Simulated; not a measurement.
# Ru4Th2, r2SCAN: a self-consistent calculation at fixed positions

Program: an electronic-structure code (development build), plane waves with its own PAW datasets. The cell is a known structure type with other elements put in, at an estimated volume. It was generated, and needn't be a real material.

## Input

Lengths are in Å, energies in eV and positions fractional. Keys for the starting density, mixing and convergence are left out.

```yaml
crystal:
  lattice:
    - [0.0, 3.814958, 3.814958]
    - [3.814958, 0.0, 3.814958]
    - [3.814958, 3.814958, 0.0]
  atoms:
    - { symbol: Ru, position: [0.625, 0.625, 0.625] }
    - { symbol: Ru, position: [0.125, 0.625, 0.625] }
    - { symbol: Ru, position: [0.625, 0.625, 0.125] }
    - { symbol: Ru, position: [0.625, 0.125, 0.625] }
    - { symbol: Th, position: [0.0, 0.0, 0.0] }
    - { symbol: Th, position: [0.25, 0.25, 0.25] }
kpoints:
  mp_grid: { grid: [4, 4, 4], shift: [0.0, 0.0, 0.0] }
magnetization:
  spin_polarized: false
scf:
  occupations: { method: fermi_dirac }
  lower_state_search: "off"
hamiltonian:
  pseudopotentials: { kind: paw }
  xc: r2scan
basis:
  ecutwfc: 500
```

## Result

- Free energy: -50053.8135 eV per cell, -8342.3023 eV per atom (its zero depends on the PAW datasets)
- Energy extrapolated to zero smearing: -50053.7152 eV per cell
- Valence electrons: 88
- k-points at the start of the run: 8
- Spin: not polarised

Electrons near each atom are the smooth valence density's integral over a sphere (radii in Å: Ru 1.40, Th 1.40). The spheres may overlap, only waves up to 11 Å⁻¹ are summed, and the values aren't ionic charges.

| Atom | Electrons |
|---|---|
| Ru 1 | 15.31 |
| Ru 2 | 15.31 |
| Ru 3 | 15.31 |
| Ru 4 | 15.31 |
| Th 5 | 8.70 |
| Th 6 | 8.70 |

Long-wave Fourier components of the smooth valence density, as its integral over the cell times exp(-iG·r), in electrons:

| h k l | d, Å | Re | Im |
|---|---|---|---|
| 0 0 1 | 4.405 | -10.9 | 10.9 |
| 0 1 0 | 4.405 | -10.9 | 10.9 |
| 1 0 0 | 4.405 | -10.9 | 10.9 |
| 1 1 1 | 4.405 | -10.9 | -10.9 |
| 0 1 -1 | 2.698 | 5.81 | 0.00 |
| 1 0 -1 | 2.698 | 5.81 | 0.00 |
| 1 1 2 | 2.698 | 5.81 | 0.00 |
| 1 -1 0 | 2.698 | 5.81 | 0.00 |
| 1 2 1 | 2.698 | 5.81 | 0.00 |
| 2 1 1 | 2.698 | 5.81 | 0.00 |
| 0 1 2 | 2.300 | 12.0 | 12.0 |
| 0 2 1 | 2.300 | 12.0 | 12.0 |
| 1 0 2 | 2.300 | 12.0 | 12.0 |
| 1 1 -1 | 2.300 | 12.0 | -12.0 |

This state isn't known to be the ground state.
